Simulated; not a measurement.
# La2I8, HSE06: a self-consistent calculation at fixed positions

Program: an electronic-structure code (development build), plane waves with its own PAW datasets. The cell is a known structure type with other elements put in, then strained and with its atoms displaced. It was generated, and needn't be a real material.

## Input

Lengths are in Å, energies in eV and positions fractional. Keys for the starting density, mixing and convergence are left out.

```yaml
crystal:
  lattice:
    - [-4.783189, 4.728267, 4.271864]
    - [4.859756, -4.848527, 4.493885]
    - [4.794707, 4.860045, -4.407517]
  atoms:
    - { symbol: La, position: [0.005985, 0.995577, 0.992289] }
    - { symbol: La, position: [0.735726, 0.239982, 0.515909] }
    - { symbol: I, position: [0.201813, 0.921781, 0.265206] }
    - { symbol: I, position: [0.669393, 0.878949, 0.228808] }
    - { symbol: I, position: [0.640187, 0.926839, 0.727985] }
    - { symbol: I, position: [0.684192, 0.455322, 0.783125] }
    - { symbol: I, position: [0.555547, 0.337869, 0.221178] }
    - { symbol: I, position: [0.056747, 0.776761, 0.708679] }
    - { symbol: I, position: [0.114933, 0.323243, 0.762266] }
    - { symbol: I, position: [0.07682, 0.34407, 0.281826] }
kpoints:
  mp_grid: { grid: [2, 2, 2], shift: [0, 0, 0] }
magnetization:
  spin_polarized: false
scf:
  occupations: { method: fermi_dirac }
hamiltonian:
  pseudopotentials: { kind: paw }
  xc: hse06
basis:
  ecutwfc: 420
```

## Result

The hybrid ran on the mesh above. Its free energy and density were then corrected to a 3×3×3 mesh, by adding the change that a PBE run showed between the two meshes.

- Free energy: -72656.2469 eV per cell, -7265.6247 eV per atom (its zero depends on the PAW datasets)
- Valence electrons: 158
- k-points at the start of the run: 8
- Spin: not polarised

Electrons near each atom are the smooth valence density's integral over a sphere (radii in Å: La 1.40, I 1.40). The spheres may overlap, only waves up to 11 Å⁻¹ are summed, and the values aren't ionic charges.

| Atom | Electrons |
|---|---|
| La 1 | 8.46 |
| La 2 | 8.43 |
| I 3 | 15.21 |
| I 4 | 15.10 |
| I 5 | 15.18 |
| I 6 | 15.24 |
| I 7 | 15.11 |
| I 8 | 15.19 |
| I 9 | 15.18 |
| I 10 | 15.13 |

Long-wave Fourier components of the smooth valence density, as its integral over the cell times exp(-iG·r), in electrons:

| h k l | d, Å | Re | Im |
|---|---|---|---|
| 0 0 1 | 6.811 | -1.36 | 1.00 |
| 1 -1 0 | 6.793 | 1.99 | -1.27 |
| 0 1 -1 | 6.559 | 12.4 | 15.5 |
| 0 1 0 | 6.546 | 11.8 | -12.2 |
| 1 0 -1 | 6.431 | 13.7 | -14.8 |
| 1 0 0 | 6.379 | 13.7 | 15.1 |
| 1 -1 -1 | 4.827 | 17.2 | 0.26 |
| 1 -1 1 | 4.793 | 16.6 | -5.24 |
| 1 1 -1 | 4.381 | 7.35 | 1.09 |
| 1 -2 0 | 3.909 | -11.9 | 13.1 |
| 1 -2 1 | 3.902 | -9.74 | -10.7 |
| 0 1 -2 | 3.885 | -7.74 | 7.88 |
| 0 1 1 | 3.877 | -7.47 | -9.13 |
| 1 0 -2 | 3.867 | -6.02 | -6.84 |

This state isn't known to be the ground state.
